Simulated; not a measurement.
# HfP, r2SCAN with spin-orbit coupling: a self-consistent calculation at fixed positions

Program: an electronic-structure code (development build), plane waves with its own PAW datasets. The cell is a known structure type with other elements put in, then strained and with its atoms displaced. It was generated, and needn't be a real material.

## Input

Lengths are in Å, energies in eV and positions fractional. Keys for the starting density, mixing and convergence are left out.

```yaml
crystal:
  lattice:
    - [-0.08106, 2.74395, 2.80877]
    - [2.652097, 0.024312, 2.703398]
    - [2.699623, 2.686104, -0.023214]
  atoms:
    - { symbol: Hf, position: [0.038482, 0.018528, 0.996794] }
    - { symbol: P, position: [0.547244, 0.490549, 0.529108] }
kpoints:
  mp_grid: { grid: [6, 6, 6], shift: [0.5, 0.5, 0.0] }
magnetization:
  noncollinear: true
  spin_orbit: true
scf:
  occupations: { method: fermi_dirac }
hamiltonian:
  pseudopotentials: { kind: paw_fr }
  xc: r2scan
basis:
  ecutwfc: 500
```

## Result

- Free energy: -16468.8377 eV per cell, -8234.4189 eV per atom (its zero depends on the PAW datasets)
- Energy extrapolated to zero smearing: -16468.8196 eV per cell
- Valence electrons: 31
- k-points at the start of the run: 108
- Spin: spinor wavefunctions, with every site's spin moment under 0.01 μB

Electrons near each atom are the smooth valence density's integral over a sphere (radii in Å: Hf 1.40, P 1.39). The spheres may overlap, only waves up to 11 Å⁻¹ are summed, and the values aren't ionic charges.

| Atom | Electrons |
|---|---|
| Hf 1 | 23.82 |
| P 2 | 4.77 |

Long-wave Fourier components of the smooth valence density, as the integral over the cell of the density times exp(-iG·r), in electrons:

| h k l | d, Å | Re | Im |
|---|---|---|---|
| 1 0 0 | 3.244 | 15.6 | -3.72 |
| 0 0 1 | 3.154 | 15.9 | 0.77 |
| 1 1 1 | 3.119 | 14.9 | -5.06 |
| 0 1 0 | 3.083 | 15.6 | -2.19 |
| 1 1 0 | 2.764 | 16.8 | -6.09 |
| 0 1 1 | 2.714 | 17.4 | -1.72 |
| 1 0 1 | 2.702 | 16.9 | -4.16 |
| 1 0 -1 | 1.984 | 11.9 | -3.14 |
| 2 1 1 | 1.962 | 10.1 | -6.67 |
| 1 -1 0 | 1.926 | 11.7 | -1.53 |
| 0 1 -1 | 1.904 | 11.5 | -1.50 |
| 1 1 2 | 1.904 | 11.0 | -3.68 |
| 1 2 1 | 1.893 | 10.4 | -5.04 |
| 2 1 0 | 1.699 | 8.19 | -5.56 |

This state isn't known to be the ground state.
